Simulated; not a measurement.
# Eu2Pt2Ge6, PBE: a self-consistent calculation at fixed positions

Program: an electronic-structure code (development build), plane waves with its own PAW datasets. The cell is strained, with displaced atoms. It was generated, and needn't be a real material.

## Input

Lengths are in Å, energies in eV and positions fractional. Keys for the starting density, mixing and convergence are left out.

```yaml
crystal:
  lattice:
    - [-2.259929, 2.235435, 5.056538]
    - [4.475953, 0.009136, -0.023527]
    - [2.2782, 6.695442, -5.043615]
  atoms:
    - { symbol: Eu, position: [0.993567, 0.990424, 0.993276] }
    - { symbol: Eu, position: [0.501815, 0.00562, 0.497939] }
    - { symbol: Pt, position: [0.463078, 0.647365, 0.170902] }
    - { symbol: Pt, position: [0.971336, 0.668015, 0.669493] }
    - { symbol: Ge, position: [0.110402, 0.408062, 0.298395] }
    - { symbol: Ge, position: [0.597188, 0.391047, 0.797582] }
    - { symbol: Ge, position: [0.125293, 0.253135, 0.622931] }
    - { symbol: Ge, position: [0.625286, 0.249618, 0.121208] }
    - { symbol: Ge, position: [0.378188, 0.740557, 0.872568] }
    - { symbol: Ge, position: [0.898387, 0.759152, 0.373189] }
kpoints:
  mp_grid: { grid: [4, 5, 3], shift: [0.5, 0.0, 0.0] }
magnetization:
  spin_polarized: false
scf:
  occupations: { method: fermi_dirac }
  lower_state_search: "off"
hamiltonian:
  pseudopotentials: { kind: paw }
  xc: pbe
basis:
  ecutwfc: 420
```

## Result

- Free energy: -68342.1522 eV per cell, -6834.2152 eV per atom (its zero depends on the PAW datasets)
- Energy extrapolated to zero smearing: -68341.2910 eV per cell
- Valence electrons: 154
- k-points at the start of the run: 30
- Spin: not polarised

Electrons near each atom are the smooth valence density's integral over a sphere (radii in Å: Eu 1.40, Pt 1.40, Ge 1.40). The spheres may overlap, only waves up to 11 Å⁻¹ are summed, and the values aren't ionic charges.

| Atom | Electrons |
|---|---|
| Eu 1 | 14.67 |
| Eu 2 | 14.67 |
| Pt 3 | 17.20 |
| Pt 4 | 17.24 |
| Ge 5 | 13.12 |
| Ge 6 | 13.06 |
| Ge 7 | 13.17 |
| Ge 8 | 13.10 |
| Ge 9 | 13.15 |
| Ge 10 | 13.10 |

Long-wave Fourier components of the smooth valence density, as its integral over the cell times exp(-iG·r), in electrons:

| h k l | d, Å | Re | Im |
|---|---|---|---|
| 0 0 1 | 8.157 | -0.14 | 0.54 |
| 1 0 0 | 5.378 | 0.53 | -2.05 |
| 1 0 -1 | 5.041 | -21.4 | -3.51 |
| 1 -1 -1 | 4.107 | -10.1 | 7.71 |
| 1 0 1 | 4.087 | -13.8 | 8.82 |
| 0 0 2 | 4.079 | -8.83 | -8.86 |
| 0 1 0 | 4.075 | -9.12 | 9.75 |
| 1 -1 0 | 3.927 | 0.46 | -0.88 |
| 0 1 1 | 3.925 | -0.98 | 1.43 |
| 1 0 -2 | 3.672 | -0.47 | 0.70 |
| 1 -1 -2 | 3.455 | -0.33 | -0.41 |
| 0 1 -1 | 3.418 | -1.22 | -0.91 |
| 0 1 2 | 3.168 | 22.8 | 1.09 |
| 1 -1 1 | 3.155 | 22.7 | 4.13 |

This state isn't known to be the ground state.
